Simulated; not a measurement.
# Ce2Au6, r2SCAN: a self-consistent calculation at fixed positions

Program: an electronic-structure code (development build), plane waves with its own PAW datasets. The cell is a known structure type with other elements put in, at an estimated volume. It was generated, and needn't be a real material.

## Input

Lengths are in Å, energies in eV and positions fractional. Keys for the starting density, mixing and convergence are left out.

```yaml
crystal:
  lattice:
    - [3.047977, 5.279249, 0.0]
    - [-3.047977, 5.279249, 0.0]
    - [0.0, 0.0, 4.538648]
  atoms:
    - { symbol: Ce, position: [0.3333, 0.3334, 0.25] }
    - { symbol: Ce, position: [0.6666, 0.6667, 0.75] }
    - { symbol: Au, position: [0.833, 0.833, 0.25] }
    - { symbol: Au, position: [0.167, 0.666, 0.75] }
    - { symbol: Au, position: [0.334, 0.833, 0.25] }
    - { symbol: Au, position: [0.167, 0.167, 0.75] }
    - { symbol: Au, position: [0.833, 0.334, 0.25] }
    - { symbol: Au, position: [0.666, 0.167, 0.75] }
kpoints:
  mp_grid: { grid: [4, 4, 4], shift: [0.0, 0.0, 0.0] }
magnetization:
  spin_polarized: false
scf:
  occupations: { method: fermi_dirac }
  lower_state_search: standard
hamiltonian:
  pseudopotentials: { kind: paw }
  xc: r2scan
basis:
  ecutwfc: 500
```

## Result

- Free energy: -92163.4924 eV per cell, -11520.4366 eV per atom (its zero depends on the PAW datasets)
- Energy extrapolated to zero smearing: -92163.3629 eV per cell
- Valence electrons: 138
- k-points at the start of the run: 21
- Spin: not polarised

Electrons near each atom are the smooth valence density's integral over a sphere (radii in Å: Ce 1.40, Au 1.40). The spheres may overlap, only waves up to 11 Å⁻¹ are summed, and the values aren't ionic charges.

| Atom | Electrons |
|---|---|
| Ce 1 | 9.52 |
| Ce 2 | 9.52 |
| Au 3 | 18.08 |
| Au 4 | 18.08 |
| Au 5 | 18.08 |
| Au 6 | 18.08 |
| Au 7 | 18.08 |
| Au 8 | 18.08 |

Long-wave Fourier components of the smooth valence density, as its integral over the cell times exp(-iG·r), in electrons:

| h k l | d, Å | Re | Im |
|---|---|---|---|
| 0 1 0 | 5.279 | 7.28 | 0.00 |
| 1 0 0 | 5.279 | 7.28 | 0.00 |
| 1 1 0 | 5.279 | 7.29 | 0.00 |
| 0 1 1 | 3.442 | 13.2 | 0.00 |
| 0 1 -1 | 3.442 | -13.2 | 0.00 |
| 1 0 1 | 3.442 | 13.2 | 0.00 |
| 1 0 -1 | 3.442 | -13.2 | 0.00 |
| 1 1 1 | 3.442 | -13.1 | 0.00 |
| 1 1 -1 | 3.442 | 13.1 | 0.00 |
| 1 -1 0 | 3.048 | -14.4 | 0.01 |
| 1 2 0 | 3.048 | -14.4 | 0.00 |
| 2 1 0 | 3.048 | -14.4 | 0.00 |
| 0 2 0 | 2.640 | -34.6 | 0.00 |
| 2 0 0 | 2.640 | -34.6 | 0.00 |

This state isn't known to be the ground state.
